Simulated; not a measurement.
# Rh3Zr5Se2Ge2, a composed functional: a self-consistent calculation at fixed positions

Program: an electronic-structure code (development build), plane waves with its own PAW datasets. The cell is a stack of two films. It was generated, and needn't be a real material.

## Input

Lengths are in Å, energies in eV and positions fractional. Keys for the starting density, mixing and convergence are left out.

```yaml
crystal:
  lattice:
    - [3.467733, -0.073333, 0.020438]
    - [0.073333, -3.477322, 0.023928]
    - [0.108786, -0.127362, 19.279835]
  atoms:
    - { symbol: Rh, position: [0.200755, 0.781137, 0.035178] }
    - { symbol: Rh, position: [0.223465, 0.829485, 0.190575] }
    - { symbol: Rh, position: [0.220018, 0.81165, 0.352428] }
    - { symbol: Zr, position: [0.723083, 0.294038, 0.116173] }
    - { symbol: Zr, position: [0.696317, 0.277507, 0.268842] }
    - { symbol: Zr, position: [0.722083, 0.312922, 0.41812] }
    - { symbol: Zr, position: [0.412136, 0.732258, 0.671534] }
    - { symbol: Zr, position: [0.948668, 0.220001, 0.913195] }
    - { symbol: Se, position: [0.423977, 0.719071, 0.855164] }
    - { symbol: Se, position: [0.909357, 0.222245, 0.732397] }
    - { symbol: Ge, position: [0.934212, 0.738425, 0.544227] }
    - { symbol: Ge, position: [0.426647, 0.22914, 0.538753] }
kpoints:
  mp_grid: { grid: [5, 5, 1], shift: [0.0, 0.0, 0.5] }
magnetization:
  spin_polarized: false
scf:
  occupations: { method: gaussian, width: 0.0169 }
  lower_state_search: "off"
hamiltonian:
  pseudopotentials: { kind: paw }
  xc: { exchange: { pbe: 0.54, rpbe: 0.46 }, correlation: lyp }
basis:
  ecutwfc: 420
```

## Result

- Free energy: -59682.3006 eV per cell, -4973.5251 eV per atom (its zero depends on the PAW datasets)
- Energy extrapolated to zero smearing: -59682.2996 eV per cell
- Valence electrons: 171
- k-points at the start of the run: 13
- Spin: not polarised

Electrons near each atom are the smooth valence density's integral over a sphere (radii in Å: Rh 1.40, Zr 1.40, Se 1.40, Ge 1.40). The spheres may overlap, only waves up to 11 Å⁻¹ are summed, and the values aren't ionic charges.

| Atom | Electrons |
|---|---|
| Rh 1 | 16.12 |
| Rh 2 | 16.39 |
| Rh 3 | 16.42 |
| Zr 4 | 10.05 |
| Zr 5 | 10.11 |
| Zr 6 | 10.22 |
| Zr 7 | 10.03 |
| Zr 8 | 10.01 |
| Se 9 | 15.26 |
| Se 10 | 15.23 |
| Ge 11 | 13.32 |
| Ge 12 | 13.43 |

Long-wave Fourier components of the smooth valence density, as its integral over the cell times exp(-iG·r), in electrons:

| h k l | d, Å | Re | Im |
|---|---|---|---|
| 0 0 1 | 19.278 | -4.72 | -6.25 |
| 0 0 2 | 9.639 | -2.08 | -2.58 |
| 0 0 3 | 6.426 | -7.25 | 2.07 |
| 0 0 4 | 4.819 | -2.96 | -8.42 |
| 0 0 5 | 3.856 | -11.4 | 14.9 |
| 0 1 0 | 3.475 | 7.83 | 13.7 |
| 1 0 0 | 3.465 | 3.57 | -15.9 |
| 0 1 1 | 3.428 | 8.40 | 4.20 |
| 1 0 1 | 3.417 | -4.63 | -10.6 |
| 0 1 -1 | 3.412 | -4.59 | 15.0 |
| 1 0 -1 | 3.404 | 12.6 | -9.39 |
| 0 1 2 | 3.283 | -3.51 | 1.47 |
| 1 0 2 | 3.272 | 1.18 | -6.66 |
| 0 1 -2 | 3.255 | -3.56 | 6.15 |

This state isn't known to be the ground state.
